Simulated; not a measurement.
# Nb7Si4C4, PBE: a self-consistent calculation at fixed positions

Program: an electronic-structure code (development build), plane waves with its own PAW datasets. The cell is a known structure type with other elements put in, then strained and with its atoms displaced. It was generated, and needn't be a real material.

## Input

Lengths are in Å, energies in eV and positions fractional. Keys for the starting density, mixing and convergence are left out.

```yaml
crystal:
  lattice:
    - [-0.003109, 3.456057, -0.043784]
    - [3.480376, -0.003048, 0.01243]
    - [1.675067, 1.946072, -17.186687]
  atoms:
    - { symbol: Nb, position: [0.656686, 0.676254, 0.702497] }
    - { symbol: Nb, position: [0.360568, 0.359755, 0.293775] }
    - { symbol: Si, position: [0.576424, 0.576696, 0.885672] }
    - { symbol: Si, position: [0.441591, 0.446413, 0.114759] }
    - { symbol: Nb, position: [0.198857, 0.224175, 0.571325] }
    - { symbol: Nb, position: [0.792106, 0.793634, 0.427625] }
    - { symbol: Si, position: [0.521251, 0.040288, 0.941905] }
    - { symbol: Si, position: [0.475782, 0.97332, 0.056954] }
    - { symbol: C, position: [0.140225, 0.144387, 0.704502] }
    - { symbol: C, position: [0.850589, 0.851481, 0.296989] }
    - { symbol: Nb, position: [0.103477, 0.069184, 0.835806] }
    - { symbol: Nb, position: [0.913425, 0.913315, 0.165378] }
    - { symbol: Nb, position: [0.997583, 0.506529, 0.998617] }
    - { symbol: C, position: [0.707922, 0.712404, 0.570992] }
    - { symbol: C, position: [0.297572, 0.296351, 0.430676] }
kpoints:
  mp_grid: { grid: [5, 5, 1], shift: [0.0, 0.5, 0.5] }
magnetization:
  spin_polarized: false
scf:
  occupations: { method: fermi_dirac }
  lower_state_search: "off"
hamiltonian:
  pseudopotentials: { kind: paw }
  xc: pbe
basis:
  ecutwfc: 420
```

## Result

- Free energy: -35410.5053 eV per cell, -2360.7004 eV per atom (its zero depends on the PAW datasets)
- Energy extrapolated to zero smearing: -35410.3890 eV per cell
- Valence electrons: 123
- k-points at the start of the run: 13
- Spin: not polarised

Electrons near each atom are the smooth valence density's integral over a sphere (radii in Å: Nb 1.40, Si 1.40, C 1.06). The spheres may overlap, only waves up to 11 Å⁻¹ are summed, and the values aren't ionic charges.

| Atom | Electrons |
|---|---|
| Nb 1 | 11.15 |
| Nb 2 | 11.10 |
| Si 3 | 4.69 |
| Si 4 | 4.62 |
| Nb 5 | 11.12 |
| Nb 6 | 11.11 |
| Si 7 | 5.19 |
| Si 8 | 5.11 |
| C 9 | 3.69 |
| C 10 | 3.70 |
| Nb 11 | 11.70 |
| Nb 12 | 11.67 |
| Nb 13 | 11.87 |
| C 14 | 3.64 |
| C 15 | 3.62 |

Long-wave Fourier components of the smooth valence density, as its integral over the cell times exp(-iG·r), in electrons:

| h k l | d, Å | Re | Im |
|---|---|---|---|
| 0 0 1 | 17.166 | -0.73 | -0.03 |
| 0 0 2 | 8.583 | -0.18 | -0.03 |
| 0 0 3 | 5.722 | 3.95 | 1.05 |
| 0 0 4 | 4.292 | -0.03 | 0.80 |
| 0 1 0 | 3.465 | 3.07 | 2.07 |
| 0 1 1 | 3.460 | 1.50 | 1.99 |
| 1 0 1 | 3.447 | 11.4 | 0.09 |
| 0 0 5 | 3.433 | 3.60 | -0.48 |
| 1 0 0 | 3.429 | 11.8 | 0.32 |
| 0 1 -1 | 3.337 | -2.16 | -1.03 |
| 1 0 2 | 3.331 | 8.48 | -0.71 |
| 0 1 2 | 3.323 | -4.45 | -0.70 |
| 1 0 -1 | 3.285 | 5.27 | -1.24 |
| 1 0 3 | 3.119 | 3.23 | 1.58 |

This state isn't known to be the ground state.
